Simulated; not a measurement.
# VNaO3, r2SCAN with spin-orbit coupling: a self-consistent calculation at fixed positions

Program: an electronic-structure code (development build), plane waves with its own PAW datasets. The cell is a known structure type with other elements put in, at an estimated volume. It was generated, and needn't be a real material.

## Input

Lengths are in Å, energies in eV and positions fractional. Keys for the starting density, mixing and convergence are left out.

```yaml
crystal:
  lattice:
    - [3.836763, 0.0, 0.0]
    - [0.0, 3.836763, 0.0]
    - [0.0, 0.0, 3.836763]
  atoms:
    - { symbol: V, position: [0.5, 0.5, 0.5], spin: 2, spin_axis: [1.0, 0.0, 0.0] }
    - { symbol: Na, position: [0.0, 0.0, 0.0] }
    - { symbol: O, position: [0.5, 0.5, 0.0] }
    - { symbol: O, position: [0.0, 0.5, 0.5] }
    - { symbol: O, position: [0.5, 0.0, 0.5] }
kpoints:
  mp_grid: { grid: [5, 5, 5], shift: [0.5, 0.5, 0.5] }
magnetization:
  noncollinear: true
  spin_orbit: true
scf:
  occupations: { method: fermi_dirac }
hamiltonian:
  pseudopotentials: { kind: paw_fr }
  xc: r2scan
basis:
  ecutwfc: 500
```

## Result

- Free energy: -6114.0213 eV per cell, -1222.8043 eV per atom (its zero depends on the PAW datasets)
- Energy extrapolated to zero smearing: -6114.0153 eV per cell
- Valence electrons: 40
- k-points at the start of the run: 18
- Spin: spinor wavefunctions, with every site's spin moment under 0.01 μB

Electrons near each atom are the smooth valence density's integral over a sphere (radii in Å: V 1.40, Na 1.40, O 0.95). The spheres may overlap, only waves up to 11 Å⁻¹ are summed, and the values aren't ionic charges.

| Atom | Electrons |
|---|---|
| V 1 | 13.28 |
| Na 2 | 8.23 |
| O 3 | 5.67 |
| O 4 | 5.67 |
| O 5 | 5.67 |

Long-wave Fourier components of the smooth valence density, as the integral over the cell of the density times exp(-iG·r), in electrons:

| h k l | d, Å | Re | Im |
|---|---|---|---|
| 0 0 1 | 3.837 | -7.16 | 0.00 |
| 0 1 0 | 3.837 | -7.16 | 0.00 |
| 1 0 0 | 3.837 | -7.16 | 0.00 |
| 0 1 1 | 2.713 | 9.65 | 0.00 |
| 0 1 -1 | 2.713 | 9.65 | 0.00 |
| 1 0 1 | 2.713 | 9.65 | 0.00 |
| 1 0 -1 | 2.713 | 9.65 | 0.00 |
| 1 1 0 | 2.713 | 9.65 | 0.00 |
| 1 -1 0 | 2.713 | 9.65 | 0.00 |
| 1 1 1 | 2.215 | 9.78 | 0.00 |
| 1 1 -1 | 2.215 | 9.78 | 0.00 |
| 1 -1 1 | 2.215 | 9.78 | 0.00 |
| 1 -1 -1 | 2.215 | 9.78 | 0.00 |
| 0 0 2 | 1.918 | 19.0 | 0.00 |

This state isn't known to be the ground state.
